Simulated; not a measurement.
# PLiS4ZnLaFeGe3, r2SCAN: a self-consistent calculation at fixed positions

Program: an electronic-structure code (development build), plane waves with its own PAW datasets. The cell is a stack of two films. It was generated, and needn't be a real material.

## Input

Lengths are in Å, energies in eV and positions fractional. Keys for the starting density, mixing and convergence are left out.

```yaml
crystal:
  lattice:
    - [5.214555, 0.00243, -0.004782]
    - [2.604694, -5.503969, -0.028667]
    - [-0.009393, 0.048543, 10.178737]
  atoms:
    - { symbol: P, position: [0.43777, 0.499956, 0.271367] }
    - { symbol: Li, position: [0.727364, 0.875577, 0.400357] }
    - { symbol: S, position: [0.174291, 0.572856, 0.455109] }
    - { symbol: S, position: [0.202742, 0.493888, 0.091695] }
    - { symbol: S, position: [0.481573, 0.822079, 0.209198] }
    - { symbol: S, position: [0.784375, 0.225292, 0.318117] }
    - { symbol: Zn, position: [0.098309, 0.179767, 0.132935] }
    - { symbol: La, position: [0.945138, 0.584038, 0.656452] }
    - { symbol: Fe, position: [0.501461, 0.461774, 0.87054] }
    - { symbol: Ge, position: [0.303494, 0.854521, 0.79653] }
    - { symbol: Ge, position: [0.678696, 0.149791, 0.748412] }
    - { symbol: Ge, position: [0.067982, 0.317934, 0.920357] }
kpoints:
  mp_grid: { grid: [4, 3, 2], shift: [0.5, 0.5, 0.0] }
magnetization:
  spin_polarized: false
scf:
  occupations: { method: fermi_dirac }
  lower_state_search: "off"
hamiltonian:
  pseudopotentials: { kind: paw }
  xc: r2scan
basis:
  ecutwfc: 500
```

## Result

- Free energy: -31572.3345 eV per cell, -2631.0279 eV per atom (its zero depends on the PAW datasets)
- Energy extrapolated to zero smearing: -31572.2086 eV per cell
- Valence electrons: 113
- k-points at the start of the run: 12
- Spin: not polarised

Electrons near each atom are the smooth valence density's integral over a sphere (radii in Å: P 1.39, Li 1.40, S 1.32, Zn 1.40, La 1.40, Fe 1.40, Ge 1.40). The spheres may overlap, only waves up to 11 Å⁻¹ are summed, and the values aren't ionic charges.

| Atom | Electrons |
|---|---|
| P 1 | 5.19 |
| Li 2 | 2.80 |
| S 3 | 5.58 |
| S 4 | 5.50 |
| S 5 | 5.39 |
| S 6 | 5.60 |
| Zn 7 | 11.44 |
| La 8 | 8.33 |
| Fe 9 | 15.76 |
| Ge 10 | 12.78 |
| Ge 11 | 12.96 |
| Ge 12 | 13.03 |

Long-wave Fourier components of the smooth valence density, as its integral over the cell times exp(-iG·r), in electrons:

| h k l | d, Å | Re | Im |
|---|---|---|---|
| 0 0 1 | 10.178 | 24.1 | 22.5 |
| 0 1 0 | 5.505 | -14.4 | -17.1 |
| 0 0 2 | 5.089 | -24.0 | 16.2 |
| 0 1 -1 | 4.862 | -5.50 | -14.2 |
| 0 1 1 | 4.823 | -6.06 | -20.9 |
| 1 0 0 | 4.714 | -0.67 | -12.0 |
| 1 1 0 | 4.711 | 10.5 | -6.04 |
| 1 1 -1 | 4.285 | 9.98 | -27.1 |
| 1 0 1 | 4.282 | -4.20 | -24.8 |
| 1 0 -1 | 4.274 | 2.83 | -5.50 |
| 1 1 1 | 4.266 | -3.13 | -7.57 |
| 0 1 -2 | 3.755 | -17.6 | 7.86 |
| 0 1 2 | 3.719 | -12.5 | -13.0 |
| 1 1 -2 | 3.467 | -15.1 | -16.2 |

This state isn't known to be the ground state.
